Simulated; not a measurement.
# P4PdK2, LDA: a self-consistent calculation at fixed positions

Program: an electronic-structure code (development build), plane waves with its own PAW datasets. The cell is a known structure type with other elements put in, then strained and with its atoms displaced. It was generated, and needn't be a real material.

## Input

Lengths are in Å, energies in eV and positions fractional. Keys for the starting density, mixing and convergence are left out.

```yaml
crystal:
  lattice:
    - [6.78535, 0.06686, 0.078317]
    - [0.06686, 7.052758, -0.04248]
    - [0.045549, -0.024706, 3.873182]
  atoms:
    - { symbol: P, position: [0.23213, 0.249792, 0.010572] }
    - { symbol: P, position: [0.762868, 0.231184, 0.03061] }
    - { symbol: P, position: [0.762862, 0.779514, 0.010773] }
    - { symbol: P, position: [0.231482, 0.744019, 0.961475] }
    - { symbol: Pd, position: [0.002903, 0.99017, 0.007695] }
    - { symbol: K, position: [0.50633, 0.00735, 0.503169] }
    - { symbol: K, position: [0.003118, 0.486527, 0.500892] }
kpoints:
  mp_grid: { grid: [3, 3, 5], shift: [0.0, 0.0, 0.5] }
magnetization:
  spin_polarized: false
scf:
  occupations: { method: fermi_dirac }
  lower_state_search: "off"
hamiltonian:
  pseudopotentials: { kind: paw }
  xc: lda
basis:
  ecutwfc: 420
```

## Result

- Free energy: -12737.0922 eV per cell, -1819.5846 eV per atom (its zero depends on the PAW datasets)
- Energy extrapolated to zero smearing: -12736.9918 eV per cell
- Valence electrons: 56
- k-points at the start of the run: 23
- Spin: not polarised

Electrons near each atom are the smooth valence density's integral over a sphere (radii in Å: P 1.39, Pd 1.40, K 1.40). The spheres may overlap, only waves up to 11 Å⁻¹ are summed, and the values aren't ionic charges.

| Atom | Electrons |
|---|---|
| P 1 | 4.07 |
| P 2 | 4.14 |
| P 3 | 4.23 |
| P 4 | 4.12 |
| Pd 5 | 17.59 |
| K 6 | 7.94 |
| K 7 | 7.95 |

Long-wave Fourier components of the smooth valence density, as its integral over the cell times exp(-iG·r), in electrons:

| h k l | d, Å | Re | Im |
|---|---|---|---|
| 0 1 0 | 7.051 | 17.6 | -0.07 |
| 1 0 0 | 6.783 | 18.0 | -0.13 |
| 1 1 0 | 4.937 | 1.40 | 1.97 |
| 1 -1 0 | 4.841 | 1.34 | 0.61 |
| 0 0 1 | 3.872 | 11.6 | -0.72 |
| 0 2 0 | 3.526 | 15.3 | 2.18 |
| 0 1 -1 | 3.413 | 14.0 | 2.10 |
| 1 0 1 | 3.397 | 14.3 | -0.99 |
| 2 0 0 | 3.392 | 15.2 | -1.43 |
| 0 1 1 | 3.376 | 12.2 | 0.83 |
| 1 0 -1 | 3.329 | 12.3 | 0.39 |
| 1 2 0 | 3.154 | 10.8 | 2.91 |
| 1 -2 0 | 3.104 | 11.3 | -2.86 |
| 2 1 0 | 3.080 | 11.3 | -0.39 |

This state isn't known to be the ground state.
